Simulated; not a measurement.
# Cs4P6, a composed functional: a self-consistent calculation at fixed positions

Program: an electronic-structure code (development build), plane waves with its own PAW datasets. The cell matches entry 1539583 of the Crystallography Open Database, at 1.028 times its volume per atom.

## Input

Lengths are in Å, energies in eV and positions fractional. Keys for the starting density, mixing and convergence are left out.

```yaml
crystal:
  lattice:
    - [-5.032474, 0.0, 4.762986]
    - [5.032474, 0.0, 4.762986]
    - [0.0, 7.569403, 4.762986]
  atoms:
    - { symbol: Cs, position: [0.75, 0.25, 0.5] }
    - { symbol: Cs, position: [0.25, 0.75, 0.5] }
    - { symbol: P, position: [0.1246, 0.1246, 0.1424] }
    - { symbol: P, position: [0.267, 0.267, 0.8576] }
    - { symbol: P, position: [0.8754, 0.8754, 0.8576] }
    - { symbol: P, position: [0.733, 0.733, 0.1424] }
    - { symbol: P, position: [0.8565, 0.8565, 0.287] }
    - { symbol: P, position: [0.1435, 0.1435, 0.713] }
    - { symbol: Cs, position: [0.71227, 0.28773, 0.0] }
    - { symbol: Cs, position: [0.28773, 0.71227, 0.0] }
kpoints:
  mp_grid: { grid: [3, 3, 3], shift: [0.0, 0.0, 0.0] }
magnetization:
  spin_polarized: false
scf:
  occupations: { method: cold, width: 0.0234 }
  lower_state_search: "off"
hamiltonian:
  pseudopotentials: { kind: paw }
  xc:
    exchange: { pbe: { weight: 1.0, kappa: 0.465, mu: 0.2126 } }
    correlation: pbesol
basis:
  ecutwfc: 420
```

## Result

- Free energy: -27174.6535 eV per cell, -2717.4653 eV per atom (its zero depends on the PAW datasets)
- Energy extrapolated to zero smearing: -27174.6535 eV per cell
- Valence electrons: 66
- k-points at the start of the run: 8
- Spin: not polarised

Electrons near each atom are the smooth valence density's integral over a sphere (radii in Å: Cs 1.40, P 1.39). The spheres may overlap, only waves up to 11 Å⁻¹ are summed, and the values aren't ionic charges.

| Atom | Electrons |
|---|---|
| Cs 1 | 6.67 |
| Cs 2 | 6.67 |
| P 3 | 4.69 |
| P 4 | 4.69 |
| P 5 | 4.69 |
| P 6 | 4.69 |
| P 7 | 4.67 |
| P 8 | 4.67 |
| Cs 9 | 6.69 |
| Cs 10 | 6.69 |

Long-wave Fourier components of the smooth valence density, as its integral over the cell times exp(-iG·r), in electrons:

| h k l | d, Å | Re | Im |
|---|---|---|---|
| 0 0 1 | 7.569 | 8.92 | 0.00 |
| 0 1 0 | 6.293 | 6.71 | 0.00 |
| 0 1 1 | 6.293 | 6.71 | 0.00 |
| 1 0 0 | 6.293 | 6.71 | 0.00 |
| 1 0 1 | 6.293 | 6.71 | 0.00 |
| 1 -1 0 | 5.032 | -0.90 | 0.00 |
| 1 1 1 | 4.763 | -4.00 | 0.00 |
| 1 -1 1 | 4.191 | 6.99 | 0.00 |
| 1 -1 -1 | 4.191 | 6.99 | 0.00 |
| 0 1 2 | 4.077 | -6.76 | 0.00 |
| 0 1 -1 | 4.077 | -6.76 | 0.00 |
| 1 0 2 | 4.077 | -6.76 | 0.00 |
| 1 0 -1 | 4.077 | -6.76 | 0.00 |
| 1 1 0 | 4.031 | 11.6 | 0.00 |

This state isn't known to be the ground state.
